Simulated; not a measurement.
# B4N4, a composed functional: a self-consistent calculation at fixed positions

Program: an electronic-structure code (development build), plane waves with its own PAW datasets. The cell is strained, with displaced atoms. It was generated, and needn't be a real material.

## Input

Lengths are in Å, energies in eV and positions fractional. Keys for the starting density, mixing and convergence are left out.

```yaml
crystal:
  lattice:
    - [3.633842, 2.096821, -0.001749]
    - [-1.21183, 2.097773, 0.000288]
    - [1.20829, 2.096616, 6.453532]
  atoms:
    - { symbol: B, position: [0.255712, 0.246096, 0.501607] }
    - { symbol: B, position: [0.753226, 0.765935, 0.503638] }
    - { symbol: B, position: [0.174937, 0.496341, 0.998316] }
    - { symbol: B, position: [0.680811, 0.011113, 0.993663] }
    - { symbol: "N", position: [0.988402, 0.993966, 0.011326] }
    - { symbol: "N", position: [0.501193, 0.491516, 0.99915] }
    - { symbol: "N", position: [0.078124, 0.75838, 0.510685] }
    - { symbol: "N", position: [0.560358, 0.248038, 0.504796] }
kpoints:
  mp_grid: { grid: [5, 7, 3], shift: [0.5, 0.0, 0.0] }
magnetization:
  spin_polarized: false
scf:
  occupations: { method: fermi_dirac, width: 0.0451 }
  lower_state_search: "off"
hamiltonian:
  pseudopotentials: { kind: paw }
  xc: { exchange: pbe, correlation: none }
basis:
  ecutwfc: 420
```

## Result

- Free energy: -2122.6582 eV per cell, -265.3323 eV per atom (its zero depends on the PAW datasets)
- Energy extrapolated to zero smearing: -2122.6582 eV per cell
- Valence electrons: 32
- k-points at the start of the run: 53
- Spin: not polarised

Electrons near each atom are the smooth valence density's integral over a sphere (radii in Å: B 1.15, N 1.02). The spheres may overlap, only waves up to 11 Å⁻¹ are summed, and the values aren't ionic charges.

| Atom | Electrons |
|---|---|
| B 1 | 5.28 |
| B 2 | 4.69 |
| B 3 | 4.85 |
| B 4 | 5.05 |
| N 5 | 5.71 |
| N 6 | 5.69 |
| N 7 | 5.70 |
| N 8 | 5.72 |

Long-wave Fourier components of the smooth valence density, as its integral over the cell times exp(-iG·r), in electrons:

| h k l | d, Å | Re | Im |
|---|---|---|---|
| 0 0 1 | 6.454 | -0.01 | 0.34 |
| 1 0 0 | 3.991 | -0.19 | -0.06 |
| 1 0 1 | 3.989 | 0.31 | 0.59 |
| 0 0 2 | 3.227 | 20.4 | -1.18 |
| 1 0 -1 | 3.005 | 0.17 | 0.86 |
| 1 0 2 | 3.003 | -0.36 | -0.85 |
| 0 1 1 | 2.381 | -0.41 | -0.28 |
| 0 1 0 | 2.381 | 0.33 | -0.18 |
| 1 0 -2 | 2.200 | -0.06 | 0.51 |
| 1 0 3 | 2.198 | 0.27 | 0.10 |
| 0 0 3 | 2.151 | 0.00 | 0.42 |
| 0 1 2 | 2.111 | 0.45 | -0.52 |
| 0 1 -1 | 2.111 | -0.17 | 0.08 |
| 1 -1 0 | 2.098 | 3.57 | -3.42 |

This state isn't known to be the ground state.
